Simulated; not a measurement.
# Ga2Pr, r2SCAN: a self-consistent calculation at fixed positions

Program: an electronic-structure code (development build), plane waves with its own PAW datasets. The cell is a known structure type with other elements put in, then strained and with its atoms displaced. It was generated, and needn't be a real material.

## Input

Lengths are in Å, energies in eV and positions fractional. Keys for the starting density, mixing and convergence are left out.

```yaml
crystal:
  lattice:
    - [2.054773, 3.640212, -0.101414]
    - [-2.070503, 3.649294, -0.052879]
    - [-0.046997, -0.08626, 4.051911]
  atoms:
    - { symbol: Ga, position: [0.330808, 0.373671, 0.500609] }
    - { symbol: Ga, position: [0.677953, 0.621867, 0.499781] }
    - { symbol: Pr, position: [0.008622, 0.972497, 0.02263] }
kpoints:
  mp_grid: { grid: [5, 5, 5], shift: [0.0, 0.0, 0.0] }
magnetization:
  spin_polarized: false
scf:
  occupations: { method: gaussian, width: 0.2194 }
  lower_state_search: standard
hamiltonian:
  pseudopotentials: { kind: paw }
  xc: r2scan
basis:
  ecutwfc: 500
```

## Result

- Free energy: -14529.4357 eV per cell, -4843.1452 eV per atom (its zero depends on the PAW datasets)
- Energy extrapolated to zero smearing: -14529.3158 eV per cell
- Valence electrons: 39
- k-points at the start of the run: 63
- Spin: not polarised

Electrons near each atom are the smooth valence density's integral over a sphere (radii in Å: Ga 1.40, Pr 1.40). The spheres may overlap, only waves up to 11 Å⁻¹ are summed, and the values aren't ionic charges.

| Atom | Electrons |
|---|---|
| Ga 1 | 12.50 |
| Ga 2 | 12.49 |
| Pr 3 | 10.45 |

Long-wave Fourier components of the smooth valence density, as its integral over the cell times exp(-iG·r), in electrons:

| h k l | d, Å | Re | Im |
|---|---|---|---|
| 0 0 1 | 4.048 | -13.1 | -1.11 |
| 1 1 0 | 3.642 | 1.07 | 0.93 |
| 0 1 0 | 3.597 | -7.42 | 1.01 |
| 1 0 0 | 3.581 | -2.33 | -0.13 |
| 1 1 -1 | 2.767 | 9.86 | 1.19 |
| 1 0 -1 | 2.739 | 12.7 | 0.21 |
| 0 1 -1 | 2.690 | 16.5 | 1.60 |
| 0 1 1 | 2.688 | 16.8 | 0.29 |
| 1 1 1 | 2.652 | 9.44 | -0.18 |
| 1 0 1 | 2.629 | 12.2 | -1.08 |
| 1 2 0 | 2.097 | 15.2 | 0.80 |
| 2 1 0 | 2.088 | 16.7 | -0.39 |
| 1 -1 0 | 2.062 | 16.0 | -1.15 |
| 0 0 2 | 2.024 | 16.3 | -0.73 |

This state isn't known to be the ground state.
